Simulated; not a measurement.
# Zn2Mn4O8, LDA +U: a self-consistent calculation at fixed positions

Program: an electronic-structure code (development build), plane waves with its own PAW datasets. The cell matches entry 9012842 of the Crystallography Open Database, at 1.024 times its volume per atom.

## Input

Lengths are in Å, energies in eV and positions fractional. Keys for the starting density, mixing and convergence are left out.

```yaml
crystal:
  lattice:
    - [-2.88340776, 2.88340776, 4.65416883]
    - [2.88340776, -2.88340776, 4.65416883]
    - [2.88340776, 2.88340776, -4.65416883]
  symmetry: { detect: false, time_reversal: true }
  atoms:
    - { symbol: Zn, position: [0.0, 0.0, 0.0] }
    - { symbol: Zn, position: [0.75, 0.25, 0.5] }
    - { symbol: Mn, position: [0.875, 0.625, 0.25], spin: 4.5 }
    - { symbol: Mn, position: [0.375, 0.625, 0.25], spin: 4.5 }
    - { symbol: Mn, position: [0.375, 0.625, 0.75], spin: 4.5 }
    - { symbol: Mn, position: [0.375, 0.125, 0.75], spin: 4.5 }
    - { symbol: O, position: [0.613, 0.386, 0.227] }
    - { symbol: O, position: [0.136, 0.409, 0.273] }
    - { symbol: O, position: [0.159, 0.386, 0.773] }
    - { symbol: O, position: [0.136, 0.863, 0.727] }
    - { symbol: O, position: [0.137, 0.864, 0.273] }
    - { symbol: O, position: [0.614, 0.387, 0.773] }
    - { symbol: O, position: [0.591, 0.864, 0.727] }
    - { symbol: O, position: [0.614, 0.841, 0.227] }
kpoints:
  mp_grid: { grid: [4, 4, 5], shift: [0.0, 0.0, 0.0] }
magnetization:
  spin_polarized: true
scf:
  occupations: { method: fermi_dirac, width: 0.0282 }
  lower_state_search: standard
hamiltonian:
  pseudopotentials: { kind: paw }
  xc: lda
  hubbard:
    projectors: all-electron-ortho-atomic
    sites: [{ species: Mn, l: d, u_eff: 3.98 }]
basis:
  ecutwfc: 420
```

## Result

- Free energy: -26293.6567 eV per cell, -1878.1183 eV per atom (its zero depends on the PAW datasets)
- Energy extrapolated to zero smearing: -26293.6567 eV per cell
- Valence electrons: 132
- k-points at the start of the run: 42
- Spin: collinear
- Total spin moment of the cell: about 0.0 μB

Electrons near each atom are the smooth valence density's integral over a sphere (radii in Å: Zn 1.40, Mn 1.40, O 0.95). The spheres may overlap, only waves up to 11 Å⁻¹ are summed, and the values aren't ionic charges. The spin moments are the program's own, from other spheres that don't overlap.

| Atom | Electrons | Spin moment, μB |
|---|---|---|
| Zn 1 | 11.54 | 0.00 |
| Zn 2 | 11.54 | 0.00 |
| Mn 3 | 14.98 | -3.35 |
| Mn 4 | 14.98 | 3.35 |
| Mn 5 | 14.98 | 3.35 |
| Mn 6 | 14.98 | -3.35 |
| O 7 | 5.69 | -0.04 |
| O 8 | 5.69 | 0.04 |
| O 9 | 5.69 | 0.04 |
| O 10 | 5.69 | -0.04 |
| O 11 | 5.69 | -0.04 |
| O 12 | 5.69 | -0.04 |
| O 13 | 5.69 | 0.04 |
| O 14 | 5.69 | 0.04 |

Long-wave Fourier components of the smooth valence density, as its integral over the cell times exp(-iG·r), in electrons:

| h k l | d, Å | Re | Im |
|---|---|---|---|
| 0 1 0 | 4.902 | -10.9 | 10.9 |
| 0 1 -1 | 4.902 | -10.9 | -10.9 |
| 1 0 0 | 4.902 | -10.9 | -10.9 |
| 1 0 -1 | 4.902 | -10.9 | 10.9 |
| 0 2 -1 | 3.067 | 17.6 | 0.00 |
| 1 1 0 | 3.067 | 17.6 | 0.00 |
| 1 1 -2 | 3.067 | 17.6 | 0.00 |
| 2 0 -1 | 3.067 | 17.6 | 0.00 |
| 1 -1 1 | 2.883 | 17.2 | 0.00 |
| 1 -1 -1 | 2.883 | 17.2 | 0.00 |
| 1 2 -2 | 2.732 | 20.8 | -20.8 |
| 1 2 -1 | 2.732 | 20.8 | 20.8 |
| 2 1 -2 | 2.732 | 20.8 | 20.8 |
| 2 1 -1 | 2.732 | 20.8 | -20.8 |

This state isn't known to be the ground state.
